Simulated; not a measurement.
# Al3InSb4, r2SCANh: a self-consistent calculation at fixed positions

Program: an electronic-structure code (development build), plane waves with its own PAW datasets. The cell is a crystal's, with a point defect. It was generated, and needn't be a real material.

## Input

Lengths are in Å, energies in eV and positions fractional. Keys for the starting density, mixing and convergence are left out.

```yaml
crystal:
  lattice:
    - [-6.219418, -0.005988, -0.059109]
    - [0.059109, -0.032672, 6.184817]
    - [3.145252, 6.193632, 3.089291]
  atoms:
    - { symbol: Al, position: [0.997688, 0.053485, 0.979672] }
    - { symbol: In, position: [0.45742, 0.488804, 0.961435] }
    - { symbol: Al, position: [0.742574, 0.755158, 0.481392] }
    - { symbol: Al, position: [0.26277, 0.262373, 0.464065] }
    - { symbol: Sb, position: [0.868611, 0.082987, 0.269563] }
    - { symbol: Sb, position: [0.392068, 0.628349, 0.280764] }
    - { symbol: Sb, position: [0.616222, 0.856245, 0.734546] }
    - { symbol: Sb, position: [0.098703, 0.403185, 0.729924] }
kpoints:
  mp_grid: { grid: [2, 2, 2], shift: [0, 0, 0] }
magnetization:
  spin_polarized: false
scf:
  occupations: { method: fermi_dirac }
hamiltonian:
  pseudopotentials: { kind: paw }
  xc: r2scanh
basis:
  ecutwfc: 500
```

## Result

The hybrid ran on the mesh above. Its free energy and density were then corrected to a 3×3×3 mesh, by adding the change that an r2SCAN run showed between the two meshes.

- Free energy: -33228.7157 eV per cell, -4153.5895 eV per atom (its zero depends on the PAW datasets)
- Valence electrons: 82
- k-points at the start of the run: 8
- Spin: not polarised

Electrons near each atom are the smooth valence density's integral over a sphere (radii in Å: Al 1.40, In 1.40, Sb 1.40). The spheres may overlap, only waves up to 11 Å⁻¹ are summed, and the values aren't ionic charges.

| Atom | Electrons |
|---|---|
| Al 1 | 1.90 |
| In 2 | 11.63 |
| Al 3 | 2.44 |
| Al 4 | 1.96 |
| Sb 5 | 13.32 |
| Sb 6 | 13.35 |
| Sb 7 | 13.24 |
| Sb 8 | 13.47 |

Long-wave Fourier components of the smooth valence density, as its integral over the cell times exp(-iG·r), in electrons:

| h k l | d, Å | Re | Im |
|---|---|---|---|
| 0 0 1 | 6.207 | 1.88 | 2.41 |
| 1 0 -1 | 5.565 | -8.44 | -2.07 |
| 0 1 0 | 5.559 | -9.45 | 4.24 |
| 1 0 0 | 5.555 | -9.21 | -0.32 |
| 0 1 1 | 5.512 | -7.70 | -9.42 |
| 1 -1 -1 | 4.427 | 8.14 | 0.76 |
| 1 1 0 | 4.344 | 7.35 | 3.13 |
| 1 -1 0 | 3.615 | 11.5 | 42.2 |
| 1 -1 -2 | 3.594 | 12.4 | -42.9 |
| 1 1 -1 | 3.574 | 6.77 | 39.9 |
| 1 1 1 | 3.544 | 12.1 | -34.7 |
| 0 1 -1 | 3.456 | -6.87 | 3.96 |
| 1 0 -2 | 3.448 | -8.16 | 1.42 |
| 1 0 1 | 3.442 | -5.88 | -2.06 |

This state isn't known to be the ground state.
